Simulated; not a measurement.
# CuN2Cl2, revPBE0: a self-consistent calculation at fixed positions

Program: an electronic-structure code (development build), plane waves with its own PAW datasets. The cell is a known structure type with other elements put in, at an estimated volume. It was generated, and needn't be a real material.

## Input

Lengths are in Å, energies in eV and positions fractional. Keys for the starting density, mixing and convergence are left out.

```yaml
crystal:
  lattice:
    - [3.917487, 3.917487, 0.0]
    - [3.917487, -3.917487, 0.0]
    - [0.0, 0.0, -3.784613]
  atoms:
    - { symbol: Cu, position: [0.0, 0.0, 0.0], spin: 1.0 }
    - { symbol: "N", position: [0.25, 0.75, 0.0] }
    - { symbol: "N", position: [0.75, 0.25, 0.0] }
    - { symbol: Cl, position: [0.233, 0.233, 0.5] }
    - { symbol: Cl, position: [0.767, 0.767, 0.5] }
kpoints:
  mp_grid: { grid: [3, 3, 5], shift: [0, 0, 0] }
magnetization:
  spin_polarized: true
scf:
  occupations: { method: fermi_dirac }
hamiltonian:
  pseudopotentials: { kind: paw }
  xc: revpbe0
basis:
  ecutwfc: 420
```

## Result

- Free energy: -9552.9157 eV per cell, -1910.5831 eV per atom (its zero depends on the PAW datasets)
- Energy extrapolated to zero smearing: -9552.9157 eV per cell
- Valence electrons: 43
- k-points at the start of the run: 12
- Spin: collinear
- Total spin moment of the cell: about 5.0 μB

Electrons near each atom are the smooth valence density's integral over a sphere (radii in Å: Cu 1.40, N 1.02, Cl 1.28). The spheres may overlap, only waves up to 11 Å⁻¹ are summed, and the values aren't ionic charges. The spin moments are the program's own, from other spheres that don't overlap.

| Atom | Electrons | Spin moment, μB |
|---|---|---|
| Cu 1 | 18.38 | -0.47 |
| N 2 | 4.12 | 1.98 |
| N 3 | 4.12 | 1.98 |
| Cl 4 | 6.13 | 0.10 |
| Cl 5 | 6.13 | 0.10 |

Long-wave Fourier components of the smooth valence density, as its integral over the cell times exp(-iG·r), in electrons:

| h k l | d, Å | Re | Im |
|---|---|---|---|
| 0 1 0 | 5.540 | 18.4 | 0.00 |
| 1 0 0 | 5.540 | 18.4 | 0.00 |
| 1 1 0 | 3.917 | 14.0 | 0.00 |
| 1 -1 0 | 3.917 | 17.7 | 0.00 |
| 0 0 1 | 3.785 | 13.7 | 0.00 |
| 0 1 1 | 3.125 | 13.8 | 0.00 |
| 0 1 -1 | 3.125 | 13.8 | 0.00 |
| 1 0 1 | 3.125 | 13.8 | 0.00 |
| 1 0 -1 | 3.125 | 13.8 | 0.00 |
| 0 2 0 | 2.770 | 2.10 | 0.00 |
| 2 0 0 | 2.770 | 2.10 | 0.00 |
| 1 1 1 | 2.722 | 25.4 | 0.00 |
| 1 1 -1 | 2.722 | 25.4 | 0.00 |
| 1 -1 1 | 2.722 | 2.08 | 0.00 |

This state isn't known to be the ground state.
